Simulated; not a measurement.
# F2, PBE: a self-consistent calculation at fixed positions

Program: an electronic-structure code (development build), plane waves with its own PAW datasets. The system is an isolated atom, molecule or cluster in a periodic box.

## Input

Lengths are in Å, energies in eV and positions fractional. Keys for the starting density, mixing and convergence are left out.

```yaml
crystal:
  lattice:
    - [9.777603, 0.0, 0.0]
    - [0.0, 9.007417, 0.0]
    - [0.0, 0.0, 10.356771]
  atoms:
    - { symbol: F, position: [0.020407, 0.705447, 0.051502] }
    - { symbol: F, position: [0.080867, 0.657625, 0.173312] }
kpoints:
  mp_grid: { grid: [1, 1, 1], shift: [0.0, 0.0, 0.0] }
magnetization:
  spin_polarized: false
scf:
  occupations: { method: fermi_dirac }
  lower_state_search: "off"
hamiltonian:
  pseudopotentials: { kind: paw }
  xc: pbe
basis:
  ecutwfc: 420
```

## Result

- Free energy: -1611.1545 eV per cell, -805.5772 eV per atom (its zero depends on the PAW datasets)
- Energy extrapolated to zero smearing: -1611.1545 eV per cell
- Valence electrons: 14
- k-points at the start of the run: 1
- Spin: not polarised

Electrons near each atom are the smooth valence density's integral over a sphere (radii in Å: F 0.96). The spheres may overlap, only waves up to 11 Å⁻¹ are summed, and the values aren't ionic charges.

| Atom | Electrons |
|---|---|
| F 1 | 6.53 |
| F 2 | 6.53 |

Long-wave Fourier components of the smooth valence density, as its integral over the cell times exp(-iG·r), in electrons:

| h k l | d, Å | Re | Im |
|---|---|---|---|
| 0 0 1 | 10.357 | 9.64 | -8.22 |
| 1 0 0 | 9.778 | 12.7 | -4.18 |
| 0 1 0 | 9.007 | -5.58 | 12.1 |
| 1 0 1 | 7.110 | 5.80 | -9.55 |
| 1 0 -1 | 7.110 | 12.0 | 4.92 |
| 0 1 1 | 6.796 | 3.50 | 12.3 |
| 0 1 -1 | 6.796 | -10.3 | 4.79 |
| 1 1 0 | 6.625 | -1.47 | 13.0 |
| 1 -1 0 | 6.625 | -8.43 | -9.08 |
| 1 1 1 | 5.581 | 6.55 | 9.69 |
| 1 1 -1 | 5.581 | -8.81 | 8.25 |
| 1 -1 1 | 5.581 | -9.58 | -1.12 |
| 1 -1 -1 | 5.581 | -0.54 | -12.8 |
| 0 0 2 | 5.178 | 1.44 | -9.04 |

This state isn't known to be the ground state.
